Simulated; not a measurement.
# Sr2Rh4, LDA: a self-consistent calculation at fixed positions

Program: an electronic-structure code (development build), plane waves with its own PAW datasets. The cell is a known structure type with other elements put in, then strained and with its atoms displaced. It was generated, and needn't be a real material.

## Input

Lengths are in Å, energies in eV and positions fractional. Keys for the starting density, mixing and convergence are left out.

```yaml
crystal:
  lattice:
    - [-2.182033, 3.655547, 3.917302]
    - [4.499552, 0.093398, -0.008164]
    - [2.331524, 3.712714, -3.883497]
  atoms:
    - { symbol: Sr, position: [0.298446, 0.080599, 0.191494] }
    - { symbol: Sr, position: [0.697203, 0.978523, 0.794758] }
    - { symbol: Rh, position: [0.887378, 0.328751, 0.215447] }
    - { symbol: Rh, position: [0.302342, 0.337835, 0.601106] }
    - { symbol: Rh, position: [0.119143, 0.666546, 0.774773] }
    - { symbol: Rh, position: [0.697848, 0.664744, 0.382372] }
kpoints:
  mp_grid: { grid: [4, 5, 4], shift: [0.0, 0.0, 0.5] }
magnetization:
  spin_polarized: false
scf:
  occupations: { method: fermi_dirac, width: 0.0141 }
  lower_state_search: "off"
hamiltonian:
  pseudopotentials: { kind: paw }
  xc: lda
basis:
  ecutwfc: 420
```

## Result

- Free energy: -32002.1185 eV per cell, -5333.6864 eV per atom (its zero depends on the PAW datasets)
- Energy extrapolated to zero smearing: -32002.1146 eV per cell
- Valence electrons: 88
- k-points at the start of the run: 40
- Spin: not polarised

Electrons near each atom are the smooth valence density's integral over a sphere (radii in Å: Sr 1.40, Rh 1.40). The spheres may overlap, only waves up to 11 Å⁻¹ are summed, and the values aren't ionic charges.

| Atom | Electrons |
|---|---|
| Sr 1 | 8.15 |
| Sr 2 | 8.14 |
| Rh 3 | 16.10 |
| Rh 4 | 16.19 |
| Rh 5 | 16.10 |
| Rh 6 | 16.18 |

Long-wave Fourier components of the smooth valence density, as its integral over the cell times exp(-iG·r), in electrons:

| h k l | d, Å | Re | Im |
|---|---|---|---|
| 1 0 0 | 5.377 | 7.68 | -0.51 |
| 0 0 1 | 5.327 | -12.3 | -0.80 |
| 0 1 1 | 3.910 | -0.13 | -0.05 |
| 1 -1 -1 | 3.901 | -17.2 | 3.35 |
| 1 0 -1 | 3.896 | -12.5 | 0.85 |
| 0 1 0 | 3.888 | -14.5 | -2.20 |
| 1 -1 0 | 3.769 | 0.82 | 1.03 |
| 1 0 1 | 3.682 | 29.1 | 0.62 |
| 1 1 0 | 2.762 | -13.4 | 0.93 |
| 1 -1 -2 | 2.758 | 19.6 | -0.86 |
| 1 1 1 | 2.729 | -25.5 | 0.54 |
| 2 -1 -1 | 2.720 | -11.4 | -0.68 |
| 0 1 2 | 2.720 | -23.3 | -0.79 |
| 0 1 -1 | 2.698 | 16.9 | -1.16 |

This state isn't known to be the ground state.
